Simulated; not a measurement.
# Cr6Os2, PBE: a self-consistent calculation at fixed positions

Program: an electronic-structure code (development build), plane waves with its own PAW datasets. The cell is strained, with displaced atoms. It was generated, and needn't be a real material.

## Input

Lengths are in Å, energies in eV and positions fractional. Keys for the starting density, mixing and convergence are left out.

```yaml
crystal:
  lattice:
    - [4.905568, 0.035822, -0.003535]
    - [0.035822, 4.655109, 0.083548]
    - [-0.003535, 0.083548, 4.737101]
  atoms:
    - { symbol: Cr, position: [0.264767, 0.014177, 0.495097] }
    - { symbol: Cr, position: [0.52851, 0.810006, 0.049647] }
    - { symbol: Cr, position: [0.771577, 0.982672, 0.46718] }
    - { symbol: Cr, position: [0.466977, 0.311328, 0.01245] }
    - { symbol: Cr, position: [0.022755, 0.437241, 0.74821] }
    - { symbol: Cr, position: [0.91698, 0.482397, 0.236689] }
    - { symbol: Os, position: [0.051153, 0.98604, 0.080987] }
    - { symbol: Os, position: [0.525512, 0.533762, 0.496309] }
kpoints:
  mp_grid: { grid: [4, 4, 4], shift: [0.5, 0.0, 0.0] }
magnetization:
  spin_polarized: false
scf:
  occupations: { method: fermi_dirac }
  lower_state_search: "off"
hamiltonian:
  pseudopotentials: { kind: paw }
  xc: pbe
basis:
  ecutwfc: 420
```

## Result

- Free energy: -43031.8966 eV per cell, -5378.9871 eV per atom (its zero depends on the PAW datasets)
- Energy extrapolated to zero smearing: -43031.7262 eV per cell
- Valence electrons: 116
- k-points at the start of the run: 32
- Spin: not polarised

Electrons near each atom are the smooth valence density's integral over a sphere (radii in Å: Cr 1.40, Os 1.40). The spheres may overlap, only waves up to 11 Å⁻¹ are summed, and the values aren't ionic charges.

| Atom | Electrons |
|---|---|
| Cr 1 | 13.96 |
| Cr 2 | 13.97 |
| Cr 3 | 14.02 |
| Cr 4 | 13.79 |
| Cr 5 | 13.58 |
| Cr 6 | 14.09 |
| Os 7 | 15.31 |
| Os 8 | 15.16 |

Long-wave Fourier components of the smooth valence density, as its integral over the cell times exp(-iG·r), in electrons:

| h k l | d, Å | Re | Im |
|---|---|---|---|
| 1 0 0 | 4.905 | -1.26 | 1.85 |
| 0 0 1 | 4.735 | -1.09 | -13.7 |
| 0 1 0 | 4.652 | 1.01 | -1.80 |
| 1 0 -1 | 3.410 | -7.81 | -4.54 |
| 1 0 1 | 3.404 | 6.44 | -3.73 |
| 1 1 0 | 3.401 | -3.75 | -13.2 |
| 0 1 1 | 3.379 | 3.44 | -9.28 |
| 1 -1 0 | 3.350 | 7.50 | -1.13 |
| 0 1 -1 | 3.261 | -7.88 | 5.14 |
| 1 1 1 | 2.795 | -6.92 | -1.78 |
| 1 -1 -1 | 2.770 | 5.07 | 1.47 |
| 1 1 -1 | 2.731 | 1.43 | 6.71 |
| 1 -1 1 | 2.701 | -6.99 | -5.81 |
| 2 0 0 | 2.453 | 23.4 | 2.22 |

This state isn't known to be the ground state.
